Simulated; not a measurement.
# BeGa2, PBE: a self-consistent calculation at fixed positions

Program: an electronic-structure code (development build), plane waves with its own PAW datasets. The cell is a known structure type with other elements put in, then strained and with its atoms displaced. It was generated, and needn't be a real material.

## Input

Lengths are in Å, energies in eV and positions fractional. Keys for the starting density, mixing and convergence are left out.

```yaml
crystal:
  lattice:
    - [-0.043402, 2.566204, 2.593285]
    - [2.605479, -0.020328, 2.57021]
    - [2.643588, 2.581238, -0.058437]
  atoms:
    - { symbol: Be, position: [0.91161, 0.05384, 0.022574] }
    - { symbol: Ga, position: [0.203595, 0.173252, 0.327124] }
    - { symbol: Ga, position: [0.660163, 0.793664, 0.694324] }
kpoints:
  mp_grid: { grid: [6, 6, 6], shift: [0.5, 0.5, 0.0] }
magnetization:
  spin_polarized: false
scf:
  occupations: { method: fermi_dirac }
  lower_state_search: "off"
hamiltonian:
  pseudopotentials: { kind: paw }
  xc: pbe
basis:
  ecutwfc: 420
```

## Result

- Free energy: -7656.6970 eV per cell, -2552.2323 eV per atom (its zero depends on the PAW datasets)
- Energy extrapolated to zero smearing: -7656.6862 eV per cell
- Valence electrons: 28
- k-points at the start of the run: 108
- Spin: not polarised

Electrons near each atom are the smooth valence density's integral over a sphere (radii in Å: Be 1.31, Ga 1.40). The spheres may overlap, only waves up to 11 Å⁻¹ are summed, and the values aren't ionic charges.

| Atom | Electrons |
|---|---|
| Be 1 | 2.79 |
| Ga 2 | 12.76 |
| Ga 3 | 12.76 |

Long-wave Fourier components of the smooth valence density, as its integral over the cell times exp(-iG·r), in electrons:

| h k l | d, Å | Re | Im |
|---|---|---|---|
| 0 0 1 | 3.060 | -6.75 | 0.39 |
| 1 0 0 | 3.036 | -1.68 | -0.65 |
| 0 1 0 | 3.002 | 7.36 | 0.44 |
| 1 1 1 | 2.971 | 3.51 | 1.44 |
| 0 1 1 | 2.645 | -16.5 | -0.88 |
| 1 1 0 | 2.610 | -13.6 | -8.17 |
| 1 0 1 | 2.584 | -12.8 | -4.81 |
| 1 0 -1 | 1.887 | 11.1 | 5.97 |
| 1 -1 0 | 1.851 | 10.7 | 3.58 |
| 0 1 -1 | 1.849 | 8.85 | 1.57 |
| 1 1 2 | 1.846 | 9.79 | 4.14 |
| 1 2 1 | 1.830 | 10.6 | 6.78 |
| 2 1 1 | 1.824 | 7.57 | 9.43 |
| 0 1 2 | 1.605 | 4.94 | -0.13 |

This state isn't known to be the ground state.
